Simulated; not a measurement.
# Sc3OsC4, PBE +U: a self-consistent calculation at fixed positions

Program: an electronic-structure code (development build), plane waves with its own PAW datasets. The cell matches entry 4302611 of the Crystallography Open Database, at 1.029 times its volume per atom.

## Input

Lengths are in Å, energies in eV and positions fractional. Keys for the starting density, mixing and convergence are left out.

```yaml
crystal:
  lattice:
    - [0.0, 4.521951, 0.0]
    - [3.358705, 0.0, 0.0]
    - [1.679352, 2.260975, -6.237191]
  atoms:
    - { symbol: Sc, position: [0.5, 0.0, 0.0] }
    - { symbol: Sc, position: [0.19096, 0.19096, 0.61808] }
    - { symbol: Sc, position: [0.80904, 0.80904, 0.38192] }
    - { symbol: Os, position: [0.0, 0.5, 0.0] }
    - { symbol: C, position: [0.53279, 0.37139, 0.25722] }
    - { symbol: C, position: [0.20999, 0.37139, 0.25722] }
    - { symbol: C, position: [0.46721, 0.62861, 0.74278] }
    - { symbol: C, position: [0.79001, 0.62861, 0.74278] }
kpoints:
  mp_grid: { grid: [4, 6, 3], shift: [0.5, 0.5, 0.0] }
magnetization:
  spin_polarized: false
scf:
  occupations: { method: fermi_dirac, width: 0.0205 }
  lower_state_search: "off"
hamiltonian:
  pseudopotentials: { kind: paw }
  xc: pbe
  hubbard:
    projectors: all-electron-ortho-atomic
    sites: [{ species: C, l: p, u_eff: 6.58 }]
basis:
  ecutwfc: 420
```

## Result

- Free energy: -18780.0616 eV per cell, -2347.5077 eV per atom (its zero depends on the PAW datasets)
- Energy extrapolated to zero smearing: -18780.0575 eV per cell
- Valence electrons: 65
- k-points at the start of the run: 36
- Spin: not polarised

Electrons near each atom are the smooth valence density's integral over a sphere (radii in Å: Sc 1.40, Os 1.40, C 1.06). The spheres may overlap, only waves up to 11 Å⁻¹ are summed, and the values aren't ionic charges.

| Atom | Electrons |
|---|---|
| Sc 1 | 9.94 |
| Sc 2 | 9.80 |
| Sc 3 | 9.80 |
| Os 4 | 15.05 |
| C 5 | 4.11 |
| C 6 | 4.11 |
| C 7 | 4.11 |
| C 8 | 4.11 |

Eigenvalues of the Hubbard occupation matrices (for one spin):

- C 5 2p: 0.53 0.56 0.65
- C 6 2p: 0.53 0.56 0.65
- C 7 2p: 0.53 0.56 0.65
- C 8 2p: 0.53 0.56 0.65

Long-wave Fourier components of the smooth valence density, as its integral over the cell times exp(-iG·r), in electrons:

| h k l | d, Å | Re | Im |
|---|---|---|---|
| 0 0 1 | 6.237 | 8.78 | 0.00 |
| 1 0 0 | 4.251 | 5.25 | 0.00 |
| 1 0 1 | 4.251 | 5.25 | 0.00 |
| 0 1 0 | 3.243 | -5.18 | 0.00 |
| 0 1 1 | 3.243 | -5.18 | 0.00 |
| 0 0 2 | 3.119 | 7.39 | 0.00 |
| 1 0 2 | 3.061 | -4.95 | 0.00 |
| 1 0 -1 | 3.061 | -4.95 | 0.00 |
| 1 1 1 | 2.696 | 2.23 | 0.00 |
| 1 -1 0 | 2.696 | 2.22 | 0.00 |
| 0 1 2 | 2.613 | -5.89 | 0.00 |
| 0 1 -1 | 2.613 | -5.89 | 0.00 |
| 1 1 0 | 2.475 | -20.4 | 0.00 |
| 1 1 2 | 2.475 | -20.4 | 0.00 |

This state isn't known to be the ground state.
